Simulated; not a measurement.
# As5Te, r2SCAN: a self-consistent calculation at fixed positions

Program: an electronic-structure code (development build), plane waves with its own PAW datasets. The cell is a known structure type with other elements put in, at an estimated volume. It was generated, and needn't be a real material.

## Input

Lengths are in Å, energies in eV and positions fractional. Keys for the starting density, mixing and convergence are left out.

```yaml
crystal:
  lattice:
    - [5.94906, 0.0, 0.0]
    - [-2.97453, 5.152038, 0.0]
    - [0.0, 0.0, 4.588726]
  atoms:
    - { symbol: As, position: [0.3333, 0.6667, 0.0] }
    - { symbol: As, position: [0.6666, 0.3333, 0.0] }
    - { symbol: Te, position: [0.0, 0.0, 0.0] }
    - { symbol: As, position: [0.5, 0.0, 0.5] }
    - { symbol: As, position: [0.5, 0.5, 0.5] }
    - { symbol: As, position: [0.0, 0.5, 0.5] }
kpoints:
  mp_grid: { grid: [4, 4, 4], shift: [0.0, 0.0, 0.5] }
magnetization:
  spin_polarized: false
scf:
  occupations: { method: fermi_dirac }
  lower_state_search: "off"
hamiltonian:
  pseudopotentials: { kind: paw }
  xc: r2scan
basis:
  ecutwfc: 500
```

## Result

- Free energy: -31313.3188 eV per cell, -5218.8865 eV per atom (its zero depends on the PAW datasets)
- Energy extrapolated to zero smearing: -31313.2400 eV per cell
- Valence electrons: 91
- k-points at the start of the run: 14
- Spin: not polarised

Electrons near each atom are the smooth valence density's integral over a sphere (radii in Å: As 1.40, Te 1.40). The spheres may overlap, only waves up to 11 Å⁻¹ are summed, and the values aren't ionic charges.

| Atom | Electrons |
|---|---|
| As 1 | 13.68 |
| As 2 | 13.68 |
| Te 3 | 13.91 |
| As 4 | 13.73 |
| As 5 | 13.73 |
| As 6 | 13.73 |

Long-wave Fourier components of the smooth valence density, as its integral over the cell times exp(-iG·r), in electrons:

| h k l | d, Å | Re | Im |
|---|---|---|---|
| 0 1 0 | 5.152 | -12.4 | 0.00 |
| 1 0 0 | 5.152 | -12.4 | 0.00 |
| 1 -1 0 | 5.152 | -12.4 | 0.00 |
| 0 1 1 | 3.427 | 10.4 | 0.00 |
| 0 1 -1 | 3.427 | 10.4 | 0.00 |
| 1 0 1 | 3.427 | 10.4 | 0.00 |
| 1 0 -1 | 3.427 | 10.4 | 0.00 |
| 1 -1 1 | 3.427 | 10.4 | 0.00 |
| 1 -1 -1 | 3.427 | 10.4 | 0.00 |
| 1 1 0 | 2.974 | 19.2 | 0.01 |
| 1 -2 0 | 2.974 | 19.2 | 0.01 |
| 2 -1 0 | 2.974 | 19.2 | 0.01 |
| 0 2 0 | 2.576 | 26.0 | 0.00 |
| 2 0 0 | 2.576 | 26.0 | -0.01 |

This state isn't known to be the ground state.
